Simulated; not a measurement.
# H16Yb8, r2SCAN +U: a self-consistent calculation at fixed positions

Program: an electronic-structure code (development build), plane waves with its own PAW datasets. The cell is disordered. It was generated, and needn't be a real material.

## Input

Lengths are in Å, energies in eV and positions fractional. Keys for the starting density, mixing and convergence are left out.

```yaml
crystal:
  lattice:
    - [7.27827, -0.530472, 0.322479]
    - [0.464429, 6.226386, -0.331051]
    - [-0.843152, 0.028491, 6.651775]
  atoms:
    - { symbol: H, position: [0.446575, 0.019086, 0.719404] }
    - { symbol: H, position: [0.118295, 0.821807, 0.524101] }
    - { symbol: H, position: [0.343694, 0.579048, 0.313595] }
    - { symbol: H, position: [0.654035, 0.265562, 0.097779] }
    - { symbol: H, position: [0.801134, 0.443241, 0.43007] }
    - { symbol: H, position: [0.823536, 0.264982, 0.149104] }
    - { symbol: H, position: [0.66655, 0.564999, 0.200554] }
    - { symbol: H, position: [0.448277, 0.081232, 0.987034] }
    - { symbol: H, position: [0.168295, 0.127039, 0.143731] }
    - { symbol: H, position: [0.984039, 0.090662, 0.079026] }
    - { symbol: H, position: [0.718448, 0.632419, 0.473934] }
    - { symbol: H, position: [0.713231, 0.379381, 0.255829] }
    - { symbol: H, position: [0.496241, 0.837924, 0.360792] }
    - { symbol: H, position: [0.621915, 0.744073, 0.278539] }
    - { symbol: H, position: [0.863301, 0.782962, 0.680406] }
    - { symbol: H, position: [0.204479, 0.443102, 0.454474] }
    - { symbol: Yb, position: [0.849383, 0.415634, 0.829595] }
    - { symbol: Yb, position: [0.15235, 0.028646, 0.809247] }
    - { symbol: Yb, position: [0.410631, 0.177016, 0.425322] }
    - { symbol: Yb, position: [0.700292, 0.882639, 0.988984] }
    - { symbol: Yb, position: [0.094435, 0.750144, 0.192013] }
    - { symbol: Yb, position: [0.427484, 0.667501, 0.62589] }
    - { symbol: Yb, position: [0.389248, 0.429217, 0.01691] }
    - { symbol: Yb, position: [0.848471, 0.084318, 0.435252] }
kpoints:
  mp_grid: { grid: [3, 3, 3], shift: [0.5, 0.0, 0.5] }
magnetization:
  spin_polarized: false
scf:
  occupations: { method: fermi_dirac }
hamiltonian:
  pseudopotentials: { kind: paw }
  xc: r2scan
  hubbard:
    projectors: all-electron-ortho-atomic
    sites: [{ species: Yb, l: f, u_eff: 5.1 }]
basis:
  ecutwfc: 500
```

## Result

- Free energy: -110693.6613 eV per cell, -4612.2359 eV per atom (its zero depends on the PAW datasets)
- Energy extrapolated to zero smearing: -110693.5471 eV per cell
- Valence electrons: 208
- k-points at the start of the run: 14
- Spin: not polarised

Electrons near each atom are the smooth valence density's integral over a sphere (radii in Å: H 0.66, Yb 1.40). The spheres may overlap, only waves up to 11 Å⁻¹ are summed, and the values aren't ionic charges.

| Atom | Electrons |
|---|---|
| H 1 | 0.66 |
| H 2 | 0.65 |
| H 3 | 0.68 |
| H 4 | 0.63 |
| H 5 | 0.59 |
| H 6 | 0.62 |
| H 7 | 0.63 |
| H 8 | 0.64 |
| H 9 | 0.63 |
| H 10 | 0.61 |
| H 11 | 0.57 |
| H 12 | 0.61 |
| H 13 | 0.65 |
| H 14 | 0.58 |
| H 15 | 0.58 |
| H 16 | 0.60 |
| Yb 17 | 22.11 |
| Yb 18 | 22.21 |
| Yb 19 | 22.15 |
| Yb 20 | 22.17 |
| Yb 21 | 22.16 |
| Yb 22 | 22.21 |
| Yb 23 | 22.21 |
| Yb 24 | 22.18 |

Eigenvalues of the Hubbard occupation matrices (for one spin):

- Yb 17 4f: 0.99 0.99 0.99 0.99 0.99 1.00 1.00
- Yb 18 4f: 0.98 0.99 0.99 0.99 0.99 0.99 0.99
- Yb 19 4f: 0.99 0.99 0.99 0.99 0.99 1.00 1.00
- Yb 20 4f: 0.98 0.99 0.99 0.99 0.99 0.99 0.99
- Yb 21 4f: 0.99 0.99 0.99 0.99 0.99 1.00 1.00
- Yb 22 4f: 0.98 0.99 0.99 0.99 0.99 0.99 1.00
- Yb 23 4f: 0.99 0.99 0.99 0.99 0.99 0.99 0.99
- Yb 24 4f: 0.99 0.99 0.99 0.99 0.99 1.00 1.00

Long-wave Fourier components of the smooth valence density, as the integral over the cell of the density times exp(-iG·r), in electrons:

| h k l | d, Å | Re | Im |
|---|---|---|---|
| 1 0 0 | 7.280 | -7.15 | -6.44 |
| 0 0 1 | 6.671 | 13.4 | 9.84 |
| 0 1 0 | 6.242 | 15.9 | 0.72 |
| 1 0 -1 | 5.133 | 13.8 | 7.30 |
| 1 -1 0 | 4.751 | 17.5 | 3.01 |
| 1 0 1 | 4.729 | 8.64 | 3.35 |
| 1 1 0 | 4.726 | 26.7 | 10.8 |
| 0 1 -1 | 4.696 | -21.4 | 23.6 |
| 0 1 1 | 4.432 | -14.5 | 5.57 |
| 1 1 -1 | 4.046 | -74.2 | 5.30 |
| 1 -1 -1 | 3.888 | 23.5 | -10.9 |
| 1 -1 1 | 3.853 | 5.34 | -1.88 |
| 1 1 1 | 3.691 | 44.5 | 10.7 |
| 2 0 0 | 3.640 | -5.18 | 37.9 |

This state isn't known to be the ground state.
